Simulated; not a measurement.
# C8Ca4, r2SCAN: a self-consistent calculation at fixed positions

Program: an electronic-structure code (development build), plane waves with its own PAW datasets. The cell is strained, with displaced atoms. It was generated, and needn't be a real material.

## Input

Lengths are in Å, energies in eV and positions fractional. Keys for the starting density, mixing and convergence are left out.

```yaml
crystal:
  lattice:
    - [4.14531223, 6.08258759, -0.0615375]
    - [4.34651066, -6.2404875, -0.04606738]
    - [0.21916516, 0.24472316, -3.95313305]
  atoms:
    - { symbol: C, position: [0.30979432, 0.06050842, 0.79935503] }
    - { symbol: C, position: [0.68961967, 0.94383474, 0.18994266] }
    - { symbol: Ca, position: [0.51449419, 0.23547584, 0.28536758] }
    - { symbol: Ca, position: [0.48114176, 0.76348756, 0.71343958] }
    - { symbol: Ca, position: [0.98811786, 0.76297706, 0.20991228] }
    - { symbol: Ca, position: [0.02233308, 0.2336489, 0.77842006] }
    - { symbol: C, position: [0.19496685, 0.94453217, 0.68288686] }
    - { symbol: C, position: [0.80496784, 0.05731018, 0.31786192] }
    - { symbol: C, position: [0.75124097, 0.4312324, 0.67577982] }
    - { symbol: C, position: [0.25102945, 0.56954102, 0.31886987] }
    - { symbol: C, position: [0.75075041, 0.5744931, 0.816493] }
    - { symbol: C, position: [0.24756819, 0.426601, 0.18324468] }
kpoints:
  mp_grid: { grid: [3, 3, 5], shift: [0.5, 0.0, 0.5] }
magnetization:
  spin_polarized: false
scf:
  occupations: { method: gaussian, width: 0.217 }
  lower_state_search: "off"
hamiltonian:
  pseudopotentials: { kind: paw }
  xc: r2scan
basis:
  ecutwfc: 500
```

## Result

- Free energy: -9298.4028 eV per cell, -774.8669 eV per atom (its zero depends on the PAW datasets)
- Energy extrapolated to zero smearing: -9298.4028 eV per cell
- Valence electrons: 72
- k-points at the start of the run: 23
- Spin: not polarised

Electrons near each atom are the smooth valence density's integral over a sphere (radii in Å: C 1.06, Ca 1.40). The spheres may overlap, only waves up to 11 Å⁻¹ are summed, and the values aren't ionic charges.

| Atom | Electrons |
|---|---|
| C 1 | 4.65 |
| C 2 | 4.60 |
| Ca 3 | 8.37 |
| Ca 4 | 8.36 |
| Ca 5 | 8.36 |
| Ca 6 | 8.36 |
| C 7 | 4.65 |
| C 8 | 4.59 |
| C 9 | 4.30 |
| C 10 | 4.36 |
| C 11 | 4.31 |
| C 12 | 4.36 |

Long-wave Fourier components of the smooth valence density, as its integral over the cell times exp(-iG·r), in electrons:

| h k l | d, Å | Re | Im |
|---|---|---|---|
| 0 1 0 | 7.105 | 3.62 | -0.08 |
| 1 0 0 | 6.849 | -0.16 | -0.77 |
| 1 -1 0 | 6.146 | 0.09 | -0.13 |
| 1 1 0 | 4.234 | -0.43 | 0.01 |
| 0 0 1 | 3.950 | -0.79 | 0.13 |
| 1 -2 0 | 3.746 | -0.16 | 0.74 |
| 2 -1 0 | 3.633 | 7.24 | -0.32 |
| 1 0 1 | 3.566 | 5.98 | 0.15 |
| 0 2 0 | 3.553 | -9.89 | -0.55 |
| 0 1 1 | 3.483 | -0.27 | 0.71 |
| 1 -1 1 | 3.425 | -1.06 | 0.32 |
| 2 0 0 | 3.425 | 4.97 | -0.46 |
| 0 1 -1 | 3.422 | -0.21 | 0.27 |
| 1 0 -1 | 3.293 | 1.51 | -0.01 |

This state isn't known to be the ground state.
